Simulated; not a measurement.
# Te2Ni4Se4, PBE: a self-consistent calculation at fixed positions

Program: an electronic-structure code (development build), plane waves with its own PAW datasets. The cell is a known structure type with other elements put in, at an estimated volume. It was generated, and needn't be a real material.

## Input

Lengths are in Å, energies in eV and positions fractional. Keys for the starting density, mixing and convergence are left out.

```yaml
crystal:
  lattice:
    - [0.0, 7.052861, 0.0]
    - [7.052861, 0.0, 0.0]
    - [3.526431, 3.526431, -5.206354]
  atoms:
    - { symbol: Te, position: [0.021, 0.021, 0.958] }
    - { symbol: Te, position: [0.771, 0.271, 0.458] }
    - { symbol: Ni, position: [0.61, 0.41, 0.18] }
    - { symbol: Ni, position: [0.16, 0.46, 0.68] }
    - { symbol: Ni, position: [0.21, 0.41, 0.18] }
    - { symbol: Ni, position: [0.16, 0.86, 0.68] }
    - { symbol: Se, position: [0.95, 0.67, 0.66] }
    - { symbol: Se, position: [0.42, 0.64, 0.16] }
    - { symbol: Se, position: [0.39, 0.67, 0.66] }
    - { symbol: Se, position: [0.42, 0.2, 0.16] }
kpoints:
  mp_grid: { grid: [3, 3, 4], shift: [0.0, 0.0, 0.0] }
magnetization:
  spin_polarized: false
scf:
  occupations: { method: gaussian, width: 0.0917 }
  lower_state_search: "off"
hamiltonian:
  pseudopotentials: { kind: paw }
  xc: pbe
basis:
  ecutwfc: 420
```

## Result

- Free energy: -59192.1853 eV per cell, -5919.2185 eV per atom (its zero depends on the PAW datasets)
- Energy extrapolated to zero smearing: -59192.1538 eV per cell
- Valence electrons: 168
- k-points at the start of the run: 14
- Spin: not polarised

Electrons near each atom are the smooth valence density's integral over a sphere (radii in Å: Te 1.40, Ni 1.38, Se 1.40). The spheres may overlap, only waves up to 11 Å⁻¹ are summed, and the values aren't ionic charges.

| Atom | Electrons |
|---|---|
| Te 1 | 14.05 |
| Te 2 | 14.05 |
| Ni 3 | 18.05 |
| Ni 4 | 18.05 |
| Ni 5 | 18.05 |
| Ni 6 | 18.05 |
| Se 7 | 15.30 |
| Se 8 | 15.30 |
| Se 9 | 15.30 |
| Se 10 | 15.30 |

Long-wave Fourier components of the smooth valence density, as its integral over the cell times exp(-iG·r), in electrons:

| h k l | d, Å | Re | Im |
|---|---|---|---|
| 0 1 0 | 5.839 | -40.0 | -2.05 |
| 0 1 1 | 5.839 | -40.0 | 2.05 |
| 1 0 0 | 5.839 | 2.05 | -40.0 |
| 1 0 1 | 5.839 | 2.05 | 40.0 |
| 1 1 0 | 3.601 | 33.3 | 18.5 |
| 1 -1 1 | 3.601 | 33.3 | -18.5 |
| 1 -1 -1 | 3.601 | 33.3 | 18.5 |
| 1 1 2 | 3.601 | 33.3 | -18.5 |
| 0 2 1 | 3.526 | 28.4 | 0.00 |
| 2 0 1 | 3.526 | 28.4 | 0.00 |
| 0 1 2 | 3.114 | 46.4 | 26.7 |
| 0 1 -1 | 3.114 | 46.4 | -26.7 |
| 1 0 2 | 3.114 | -26.7 | 46.4 |
| 1 0 -1 | 3.114 | -26.7 | -46.4 |

This state isn't known to be the ground state.
